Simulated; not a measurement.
# Y2TiSiO6, PBE0: a self-consistent calculation at fixed positions

Program: an electronic-structure code (development build), plane waves with its own PAW datasets. The cell is a known structure type with other elements put in, at an estimated volume. It was generated, and needn't be a real material.

## Input

Lengths are in Å, energies in eV and positions fractional. Keys for the starting density, mixing and convergence are left out.

```yaml
crystal:
  lattice:
    - [0.0, 3.728617, 3.728617]
    - [3.728617, 0.0, 3.728617]
    - [3.728617, 3.728617, 0.0]
  atoms:
    - { symbol: "Y", position: [0.25, 0.25, 0.25] }
    - { symbol: "Y", position: [0.75, 0.75, 0.75] }
    - { symbol: Ti, position: [0.5, 0.5, 0.5] }
    - { symbol: Si, position: [0.0, 0.0, 0.0] }
    - { symbol: O, position: [0.7628, 0.2372, 0.2372] }
    - { symbol: O, position: [0.2372, 0.7628, 0.2372] }
    - { symbol: O, position: [0.2372, 0.7628, 0.7628] }
    - { symbol: O, position: [0.7628, 0.2372, 0.7628] }
    - { symbol: O, position: [0.2372, 0.2372, 0.7628] }
    - { symbol: O, position: [0.7628, 0.7628, 0.2372] }
kpoints:
  mp_grid: { grid: [3, 3, 3], shift: [0, 0, 0] }
magnetization:
  spin_polarized: false
scf:
  occupations: { method: fermi_dirac, width: 0.0119 }
hamiltonian:
  pseudopotentials: { kind: paw }
  xc: pbe0
basis:
  ecutwfc: 420
```

## Result

The hybrid ran on the mesh above. Its free energy and density were then corrected to a 4×4×4 mesh, by adding the change that a PBE run showed between the two meshes.

- Free energy: -14254.6287 eV per cell, -1425.4629 eV per atom (its zero depends on the PAW datasets)
- Valence electrons: 74
- k-points at the start of the run: 4
- Spin: not polarised

Electrons near each atom are the smooth valence density's integral over a sphere (radii in Å: Y 1.40, Ti 1.40, Si 1.40, O 0.95). The spheres may overlap, only waves up to 11 Å⁻¹ are summed, and the values aren't ionic charges.

| Atom | Electrons |
|---|---|
| Y 1 | 8.76 |
| Y 2 | 8.76 |
| Ti 3 | 12.21 |
| Si 4 | 6.74 |
| O 5 | 5.87 |
| O 6 | 5.87 |
| O 7 | 5.87 |
| O 8 | 5.87 |
| O 9 | 5.87 |
| O 10 | 5.87 |

Long-wave Fourier components of the smooth valence density, as its integral over the cell times exp(-iG·r), in electrons:

| h k l | d, Å | Re | Im |
|---|---|---|---|
| 0 0 1 | 4.305 | -4.59 | 0.00 |
| 0 1 0 | 4.305 | -4.59 | 0.00 |
| 1 0 0 | 4.305 | -4.59 | 0.00 |
| 1 1 1 | 4.305 | -4.59 | 0.00 |
| 0 1 1 | 3.729 | 7.27 | 0.00 |
| 1 0 1 | 3.729 | 7.27 | 0.00 |
| 1 1 0 | 3.729 | 7.27 | 0.00 |
| 0 1 -1 | 2.636 | 7.93 | 0.00 |
| 1 0 -1 | 2.636 | 7.93 | 0.00 |
| 1 1 2 | 2.636 | 7.93 | 0.00 |
| 1 2 1 | 2.636 | 7.93 | 0.00 |
| 1 -1 0 | 2.636 | 7.93 | 0.00 |
| 2 1 1 | 2.636 | 7.93 | 0.00 |
| 0 1 2 | 2.248 | -5.86 | 0.00 |

This state isn't known to be the ground state.
